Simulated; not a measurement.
# Cu2F4, a composed functional: a self-consistent calculation at fixed positions

Program: an electronic-structure code (development build), plane waves with its own PAW datasets. The cell is a known structure type with other elements put in, at an estimated volume. It was generated, and needn't be a real material.

## Input

Lengths are in Å, energies in eV and positions fractional. Keys for the starting density, mixing and convergence are left out.

```yaml
crystal:
  lattice:
    - [4.618369, 0.0, 0.0]
    - [0.0, 4.618369, 0.0]
    - [0.0, 0.0, 3.076229]
  atoms:
    - { symbol: Cu, position: [0.0, 0.0, 0.0], spin: 1.0 }
    - { symbol: Cu, position: [0.5, 0.5, 0.5], spin: -1.0 }
    - { symbol: F, position: [0.3024, 0.3024, 0.0] }
    - { symbol: F, position: [0.1976, 0.8024, 0.5] }
    - { symbol: F, position: [0.6976, 0.6976, 0.0] }
    - { symbol: F, position: [0.8024, 0.1976, 0.5] }
kpoints:
  mp_grid: { grid: [4, 4, 6], shift: [0, 0, 0] }
magnetization:
  spin_polarized: true
scf:
  occupations: { method: fermi_dirac }
hamiltonian:
  pseudopotentials: { kind: paw }
  xc:
    exchange: pbe
    correlation: pbe
    exx: { coeff: 0.257, omega: 0.321 }
basis:
  ecutwfc: 420
```

## Result

- Free energy: -16479.8008 eV per cell, -2746.6335 eV per atom (its zero depends on the PAW datasets)
- Energy extrapolated to zero smearing: -16479.8008 eV per cell
- Valence electrons: 66
- k-points at the start of the run: 28
- Spin: collinear
- Total spin moment of the cell: about 0.0 μB

Electrons near each atom are the smooth valence density's integral over a sphere (radii in Å: Cu 1.40, F 0.96). The spheres may overlap, only waves up to 11 Å⁻¹ are summed, and the values aren't ionic charges. The spin moments are the program's own, from other spheres that don't overlap.

| Atom | Electrons | Spin moment, μB |
|---|---|---|
| Cu 1 | 18.76 | 0.85 |
| Cu 2 | 18.76 | -0.85 |
| F 3 | 6.78 | 0.02 |
| F 4 | 6.78 | -0.02 |
| F 5 | 6.78 | 0.02 |
| F 6 | 6.78 | -0.02 |

Long-wave Fourier components of the smooth valence density, as its integral over the cell times exp(-iG·r), in electrons:

| h k l | d, Å | Re | Im |
|---|---|---|---|
| 1 1 0 | 3.266 | 32.0 | 0.00 |
| 1 -1 0 | 3.266 | 32.0 | 0.00 |
| 0 1 1 | 2.560 | 20.2 | 0.00 |
| 0 1 -1 | 2.560 | 20.2 | 0.00 |
| 1 0 1 | 2.560 | 20.2 | 0.00 |
| 1 0 -1 | 2.560 | 20.2 | 0.00 |
| 0 2 0 | 2.309 | 10.7 | 0.00 |
| 2 0 0 | 2.309 | 10.7 | 0.00 |
| 1 1 1 | 2.239 | -16.0 | 0.00 |
| 1 1 -1 | 2.239 | -16.0 | 0.00 |
| 1 -1 1 | 2.239 | 16.0 | 0.00 |
| 1 -1 -1 | 2.239 | 16.0 | 0.00 |
| 1 2 0 | 2.065 | 9.77 | 0.00 |
| 1 -2 0 | 2.065 | -9.77 | 0.00 |

This state isn't known to be the ground state.
